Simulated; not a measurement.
# Sr2Se2O6, PBE: a self-consistent calculation at fixed positions

Program: an electronic-structure code (development build), plane waves with its own PAW datasets. The cell matches entry 2213989 of the Crystallography Open Database, at 0.981 times its volume per atom.

## Input

Lengths are in Å, energies in eV and positions fractional. Keys for the starting density, mixing and convergence are left out.

```yaml
crystal:
  lattice:
    - [6.528468, 0.0, 0.0]
    - [0.0, 5.440125, 0.0]
    - [-1.325169, 0.0, 4.223701]
  atoms:
    - { symbol: Sr, position: [0.7016, 0.25, 0.3473] }
    - { symbol: Sr, position: [0.2984, 0.75, 0.6527] }
    - { symbol: Se, position: [0.1566, 0.25, 0.0639] }
    - { symbol: Se, position: [0.8434, 0.75, 0.9361] }
    - { symbol: O, position: [0.1081, 0.25, 0.6735] }
    - { symbol: O, position: [0.8919, 0.75, 0.3265] }
    - { symbol: O, position: [0.3287, 0.4855, 0.1743] }
    - { symbol: O, position: [0.6713, 0.9855, 0.8257] }
    - { symbol: O, position: [0.6713, 0.5145, 0.8257] }
    - { symbol: O, position: [0.3287, 0.0145, 0.1743] }
kpoints:
  mp_grid: { grid: [3, 4, 4], shift: [0.5, 0.5, 0.5] }
magnetization:
  spin_polarized: false
scf:
  occupations: { method: fermi_dirac }
  lower_state_search: "off"
hamiltonian:
  pseudopotentials: { kind: paw }
  xc: pbe
basis:
  ecutwfc: 420
```

## Result

- Free energy: -21434.9645 eV per cell, -2143.4965 eV per atom (its zero depends on the PAW datasets)
- Energy extrapolated to zero smearing: -21434.9645 eV per cell
- Valence electrons: 88
- k-points at the start of the run: 12
- Spin: not polarised

Electrons near each atom are the smooth valence density's integral over a sphere (radii in Å: Sr 1.40, Se 1.40, O 0.95). The spheres may overlap, only waves up to 11 Å⁻¹ are summed, and the values aren't ionic charges.

| Atom | Electrons |
|---|---|
| Sr 1 | 8.01 |
| Sr 2 | 8.01 |
| Se 3 | 17.22 |
| Se 4 | 17.22 |
| O 5 | 5.80 |
| O 6 | 5.80 |
| O 7 | 5.81 |
| O 8 | 5.81 |
| O 9 | 5.81 |
| O 10 | 5.81 |

Long-wave Fourier components of the smooth valence density, as its integral over the cell times exp(-iG·r), in electrons:

| h k l | d, Å | Re | Im |
|---|---|---|---|
| 1 0 0 | 6.229 | 9.02 | 0.00 |
| 0 0 1 | 4.224 | 20.6 | 0.00 |
| 1 0 -1 | 4.114 | 15.5 | 0.00 |
| 1 1 0 | 4.098 | -16.9 | 0.00 |
| 1 -1 0 | 4.098 | 16.9 | 0.00 |
| 0 1 1 | 3.336 | -10.5 | 0.00 |
| 0 1 -1 | 3.336 | 10.5 | 0.00 |
| 1 1 -1 | 3.282 | -25.5 | 0.00 |
| 1 -1 -1 | 3.282 | 25.5 | 0.00 |
| 2 0 0 | 3.115 | -24.4 | 0.00 |
| 1 0 1 | 3.092 | -3.42 | 0.00 |
| 2 0 -1 | 2.966 | -17.5 | 0.00 |
| 0 2 0 | 2.720 | -20.1 | 0.00 |
| 2 1 0 | 2.703 | -29.9 | 0.00 |

This state isn't known to be the ground state.
